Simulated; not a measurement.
# Ni2Al4Cd8, PBEsol: a self-consistent calculation at fixed positions

Program: an electronic-structure code (development build), plane waves with its own PAW datasets. The cell is a slab in vacuum. It was generated, and needn't be a real material.

## Input

Lengths are in Å, energies in eV and positions fractional. Keys for the starting density, mixing and convergence are left out.

```yaml
crystal:
  lattice:
    - [7.081224, 0.0, 0.0]
    - [3.475175, -6.162163, 0.0]
    - [0.0, 0.0, 14.226798]
  atoms:
    - { symbol: Ni, position: [0.370362, 0.366496, 0.297186], spin: 2.0 }
    - { symbol: Ni, position: [0.041839, 0.030251, 0.191853], spin: 2.0 }
    - { symbol: Al, position: [0.536925, 0.533713, 0.042869] }
    - { symbol: Al, position: [0.034235, 0.536932, 0.044843] }
    - { symbol: Al, position: [0.531038, 0.041511, 0.043292] }
    - { symbol: Al, position: [0.693386, 0.702316, 0.246073] }
    - { symbol: Cd, position: [0.545783, 0.554918, 0.352907] }
    - { symbol: Cd, position: [0.400126, 0.847201, 0.138745] }
    - { symbol: Cd, position: [0.546836, 0.013522, 0.351956] }
    - { symbol: Cd, position: [0.042387, 0.026628, 0.366595] }
    - { symbol: Cd, position: [0.007992, 0.547088, 0.350765] }
    - { symbol: Cd, position: [0.848849, 0.850537, 0.138464] }
    - { symbol: Cd, position: [0.375144, 0.377562, 0.127992] }
    - { symbol: Cd, position: [0.850915, 0.401178, 0.137607] }
kpoints:
  mp_grid: { grid: [3, 3, 1], shift: [0.0, 0.0, 0.0] }
magnetization:
  spin_polarized: true
scf:
  occupations: { method: fermi_dirac }
hamiltonian:
  pseudopotentials: { kind: paw }
  xc: pbesol
basis:
  ecutwfc: 420
```

## Result

- Free energy: -79164.0545 eV per cell, -5654.5753 eV per atom (its zero depends on the PAW datasets)
- Energy extrapolated to zero smearing: -79163.8994 eV per cell
- Valence electrons: 208
- k-points at the start of the run: 5
- Spin: collinear, with every site's spin moment under 0.01 μB

Electrons near each atom are the smooth valence density's integral over a sphere (radii in Å: Ni 1.38, Al 1.40, Cd 1.40). The spheres may overlap, only waves up to 11 Å⁻¹ are summed, and the values aren't ionic charges.

| Atom | Electrons |
|---|---|
| Ni 1 | 17.81 |
| Ni 2 | 17.71 |
| Al 3 | 2.32 |
| Al 4 | 2.22 |
| Al 5 | 2.17 |
| Al 6 | 2.83 |
| Cd 7 | 18.85 |
| Cd 8 | 19.19 |
| Cd 9 | 18.85 |
| Cd 10 | 18.64 |
| Cd 11 | 18.81 |
| Cd 12 | 19.16 |
| Cd 13 | 19.17 |
| Cd 14 | 19.16 |

Long-wave Fourier components of the smooth valence density, as its integral over the cell times exp(-iG·r), in electrons:

| h k l | d, Å | Re | Im |
|---|---|---|---|
| 0 0 1 | 14.227 | 12.6 | -159 |
| 0 0 2 | 7.113 | -51.2 | -7.18 |
| 1 0 0 | 6.168 | -3.23 | -3.75 |
| 0 1 0 | 6.162 | -2.34 | -0.31 |
| 1 1 0 | 6.112 | 2.32 | 2.70 |
| 1 0 1 | 5.659 | -3.50 | 4.54 |
| 1 0 -1 | 5.659 | 6.17 | 1.78 |
| 0 1 1 | 5.654 | -1.67 | 3.06 |
| 0 1 -1 | 5.654 | 2.24 | 1.78 |
| 1 1 1 | 5.615 | 4.04 | -6.08 |
| 1 1 -1 | 5.615 | -1.76 | 0.72 |
| 0 0 3 | 4.742 | 6.37 | -48.4 |
| 1 0 2 | 4.660 | 3.93 | -1.38 |
| 1 0 -2 | 4.660 | -6.42 | 15.8 |

This state isn't known to be the ground state.
